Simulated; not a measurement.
# Co3TaSm2Ti2S2O5, r2SCAN: a self-consistent calculation at fixed positions

Program: an electronic-structure code (development build), plane waves with its own PAW datasets. The cell is a stack of two films. It was generated, and needn't be a real material.

## Input

Lengths are in Å, energies in eV and positions fractional. Keys for the starting density, mixing and convergence are left out.

```yaml
crystal:
  lattice:
    - [3.725196, 0.049555, -0.036723]
    - [0.049555, 3.76343, 0.009866]
    - [-0.158658, 0.042626, 16.367202]
  atoms:
    - { symbol: Co, position: [0.469258, 0.663193, 0.16417] }
    - { symbol: Co, position: [0.979712, 0.635988, 0.055825] }
    - { symbol: Co, position: [0.4813, 0.132457, 0.053197] }
    - { symbol: Ta, position: [0.990044, 0.143664, 0.159467] }
    - { symbol: Sm, position: [0.873937, 0.46349, 0.354228] }
    - { symbol: Sm, position: [0.860082, 0.460496, 0.855545] }
    - { symbol: Ti, position: [0.353836, 0.980711, 0.484937] }
    - { symbol: Ti, position: [0.353831, 0.965952, 0.715845] }
    - { symbol: S, position: [0.397864, 0.990107, 0.303913] }
    - { symbol: S, position: [0.377416, 0.963867, 0.902745] }
    - { symbol: O, position: [0.392282, 0.972582, 0.603171] }
    - { symbol: O, position: [0.887152, 0.980238, 0.461449] }
    - { symbol: O, position: [0.381664, 0.4817, 0.453663] }
    - { symbol: O, position: [0.891552, 0.994665, 0.752107] }
    - { symbol: O, position: [0.336397, 0.456867, 0.748231] }
kpoints:
  mp_grid: { grid: [5, 5, 2], shift: [0.5, 0.0, 0.5] }
magnetization:
  spin_polarized: false
scf:
  occupations: { method: fermi_dirac }
  lower_state_search: standard
hamiltonian:
  pseudopotentials: { kind: paw }
  xc: r2scan
basis:
  ecutwfc: 500
```

## Result

- Free energy: -51524.7039 eV per cell, -3434.9803 eV per atom (its zero depends on the PAW datasets)
- Energy extrapolated to zero smearing: -51524.4259 eV per cell
- Valence electrons: 162
- k-points at the start of the run: 25
- Spin: not polarised

Electrons near each atom are the smooth valence density's integral over a sphere (radii in Å: Co 1.39, Ta 1.40, Sm 1.40, Ti 1.40, S 1.32, O 0.95). The spheres may overlap, only waves up to 11 Å⁻¹ are summed, and the values aren't ionic charges.

| Atom | Electrons |
|---|---|
| Co 1 | 16.83 |
| Co 2 | 16.67 |
| Co 3 | 16.68 |
| Ta 4 | 11.24 |
| Sm 5 | 13.80 |
| Sm 6 | 13.72 |
| Ti 7 | 11.95 |
| Ti 8 | 11.87 |
| S 9 | 5.52 |
| S 10 | 5.50 |
| O 11 | 5.69 |
| O 12 | 5.81 |
| O 13 | 5.78 |
| O 14 | 5.77 |
| O 15 | 5.76 |

Long-wave Fourier components of the smooth valence density, as its integral over the cell times exp(-iG·r), in electrons:

| h k l | d, Å | Re | Im |
|---|---|---|---|
| 0 0 1 | 16.365 | 19.7 | -15.9 |
| 0 0 2 | 8.182 | 3.77 | -11.4 |
| 0 0 3 | 5.455 | -16.1 | -45.7 |
| 0 0 4 | 4.091 | -5.04 | -5.53 |
| 0 1 0 | 3.762 | 6.22 | 4.24 |
| 1 0 0 | 3.724 | -9.53 | -8.77 |
| 0 1 1 | 3.671 | -8.68 | 12.5 |
| 0 1 -1 | 3.662 | -16.7 | -10.1 |
| 1 0 -1 | 3.646 | -1.06 | 8.52 |
| 1 0 1 | 3.615 | 10.4 | 8.64 |
| 0 1 2 | 3.426 | 17.2 | -18.7 |
| 1 0 -2 | 3.415 | 14.8 | -19.8 |
| 0 1 -2 | 3.411 | -2.98 | 16.7 |
| 1 0 2 | 3.364 | -17.9 | 15.9 |

This state isn't known to be the ground state.
